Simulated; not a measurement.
# Au8C2Te2Na2, r2SCAN: a self-consistent calculation at fixed positions

Program: an electronic-structure code (development build), plane waves with its own PAW datasets. The cell is a stack of two films. It was generated, and needn't be a real material.

## Input

Lengths are in Å, energies in eV and positions fractional. Keys for the starting density, mixing and convergence are left out.

```yaml
crystal:
  lattice:
    - [4.956536, -0.082671, -0.02459]
    - [-0.137312, 8.190374, 0.156951]
    - [-0.038861, 0.149337, 7.861205]
  atoms:
    - { symbol: Au, position: [0.835383, 0.278003, 0.05767] }
    - { symbol: Au, position: [0.838323, 0.980971, 0.30894] }
    - { symbol: Au, position: [0.340064, 0.13743, 0.208676] }
    - { symbol: Au, position: [0.181561, 0.774461, 0.059711] }
    - { symbol: Au, position: [0.674598, 0.625214, 0.201435] }
    - { symbol: Au, position: [0.185763, 0.464039, 0.337018] }
    - { symbol: C, position: [0.990734, 0.525291, 0.084984] }
    - { symbol: C, position: [0.989903, 0.014563, 0.067566] }
    - { symbol: Te, position: [0.911624, 0.451464, 0.704737] }
    - { symbol: Te, position: [0.409338, 0.946274, 0.857571] }
    - { symbol: Au, position: [0.894136, 0.959328, 0.706702] }
    - { symbol: Au, position: [0.427615, 0.445494, 0.870369] }
    - { symbol: Na, position: [0.410426, 0.696405, 0.548749] }
    - { symbol: Na, position: [0.419113, 0.208817, 0.548719] }
kpoints:
  mp_grid: { grid: [4, 3, 3], shift: [0.5, 0.5, 0.0] }
magnetization:
  spin_polarized: false
scf:
  occupations: { method: methfessel_paxton, width: 0.2951 }
  lower_state_search: "off"
hamiltonian:
  pseudopotentials: { kind: paw }
  xc: r2scan
basis:
  ecutwfc: 500
```

## Result

- Free energy: -122769.0072 eV per cell, -8769.2148 eV per atom (its zero depends on the PAW datasets)
- Energy extrapolated to zero smearing: -122769.0117 eV per cell
- Valence electrons: 210
- k-points at the start of the run: 18
- Spin: not polarised

Electrons near each atom are the smooth valence density's integral over a sphere (radii in Å: Au 1.40, C 1.06, Te 1.40, Na 1.40). The spheres may overlap, only waves up to 11 Å⁻¹ are summed, and the values aren't ionic charges.

| Atom | Electrons |
|---|---|
| Au 1 | 17.82 |
| Au 2 | 17.84 |
| Au 3 | 17.80 |
| Au 4 | 18.06 |
| Au 5 | 17.86 |
| Au 6 | 17.80 |
| C 7 | 3.57 |
| C 8 | 3.50 |
| Te 9 | 14.03 |
| Te 10 | 14.28 |
| Au 11 | 17.77 |
| Au 12 | 17.75 |
| Na 13 | 8.25 |
| Na 14 | 8.27 |

Long-wave Fourier components of the smooth valence density, as its integral over the cell times exp(-iG·r), in electrons:

| h k l | d, Å | Re | Im |
|---|---|---|---|
| 0 1 0 | 8.182 | -1.36 | -3.72 |
| 0 0 1 | 7.857 | 29.8 | -21.0 |
| 0 1 1 | 5.778 | -2.76 | 1.93 |
| 0 1 -1 | 5.563 | 0.25 | -0.27 |
| 1 0 0 | 4.954 | 4.90 | -5.97 |
| 1 -1 0 | 4.302 | 4.27 | 6.27 |
| 1 0 -1 | 4.208 | 1.42 | 3.63 |
| 1 1 0 | 4.177 | 8.40 | 8.43 |
| 1 0 1 | 4.174 | -3.54 | -8.44 |
| 0 2 0 | 4.091 | 33.4 | 10.8 |
| 0 0 2 | 3.928 | -29.9 | -13.1 |
| 1 -1 -1 | 3.818 | -19.4 | -9.75 |
| 1 -1 1 | 3.730 | -15.4 | -29.2 |
| 1 1 1 | 3.706 | 22.8 | -5.90 |

This state isn't known to be the ground state.
